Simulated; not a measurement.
# Ga2Ni4Hf2, PBE: a self-consistent calculation at fixed positions

Program: an electronic-structure code (development build), plane waves with its own PAW datasets. The cell is strained, with displaced atoms. It was generated, and needn't be a real material.

## Input

Lengths are in Å, energies in eV and positions fractional. Keys for the starting density, mixing and convergence are left out.

```yaml
crystal:
  lattice:
    - [-2.954071, 5.951508, 2.653138]
    - [3.040185, -0.054539, 2.84833]
    - [2.982934, 2.988829, 0.002712]
  atoms:
    - { symbol: Ga, position: [0.990813, 0.977194, 0.036056] }
    - { symbol: Ga, position: [0.502566, 0.51714, 0.99575] }
    - { symbol: Ni, position: [0.130325, 0.378559, 0.241462] }
    - { symbol: Ni, position: [0.624687, 0.906423, 0.209954] }
    - { symbol: Ni, position: [0.383374, 0.135172, 0.737701] }
    - { symbol: Ni, position: [0.869873, 0.589165, 0.780396] }
    - { symbol: Hf, position: [0.235898, 0.735831, 0.50675] }
    - { symbol: Hf, position: [0.744316, 0.275125, 0.498649] }
kpoints:
  mp_grid: { grid: [3, 5, 5], shift: [0.0, 0.5, 0.5] }
magnetization:
  spin_polarized: false
scf:
  occupations: { method: fermi_dirac }
  lower_state_search: "off"
hamiltonian:
  pseudopotentials: { kind: paw }
  xc: pbe
basis:
  ecutwfc: 420
```

## Result

- Free energy: -62370.5723 eV per cell, -7796.3215 eV per atom (its zero depends on the PAW datasets)
- Energy extrapolated to zero smearing: -62370.4913 eV per cell
- Valence electrons: 150
- k-points at the start of the run: 38
- Spin: not polarised

Electrons near each atom are the smooth valence density's integral over a sphere (radii in Å: Ga 1.40, Ni 1.38, Hf 1.40). The spheres may overlap, only waves up to 11 Å⁻¹ are summed, and the values aren't ionic charges.

| Atom | Electrons |
|---|---|
| Ga 1 | 12.67 |
| Ga 2 | 12.66 |
| Ni 3 | 18.18 |
| Ni 4 | 18.23 |
| Ni 5 | 18.17 |
| Ni 6 | 18.31 |
| Hf 7 | 24.49 |
| Hf 8 | 24.53 |

Long-wave Fourier components of the smooth valence density, as the integral over the cell of the density times exp(-iG·r), in electrons:

| h k l | d, Å | Re | Im |
|---|---|---|---|
| 1 0 0 | 6.606 | -0.21 | 1.57 |
| 1 0 1 | 3.605 | -0.89 | 2.06 |
| 0 1 1 | 3.603 | 4.26 | -0.17 |
| 0 1 0 | 3.474 | -5.88 | -2.58 |
| 1 -1 0 | 3.458 | -23.5 | -3.62 |
| 1 1 1 | 3.372 | -18.2 | -1.56 |
| 0 0 1 | 3.368 | -12.3 | -1.11 |
| 2 0 0 | 3.303 | -17.9 | -3.88 |
| 2 0 1 | 2.995 | -1.24 | 1.52 |
| 1 -1 -1 | 2.989 | -1.89 | 8.37 |
| 1 1 0 | 2.796 | -1.89 | 3.06 |
| 2 -1 0 | 2.771 | 3.57 | -3.65 |
| 2 1 1 | 2.629 | -2.13 | 1.76 |
| 1 0 -1 | 2.624 | -0.14 | 7.60 |

This state isn't known to be the ground state. Spin polarisation was switched off, and a magnetic state may lie much lower.
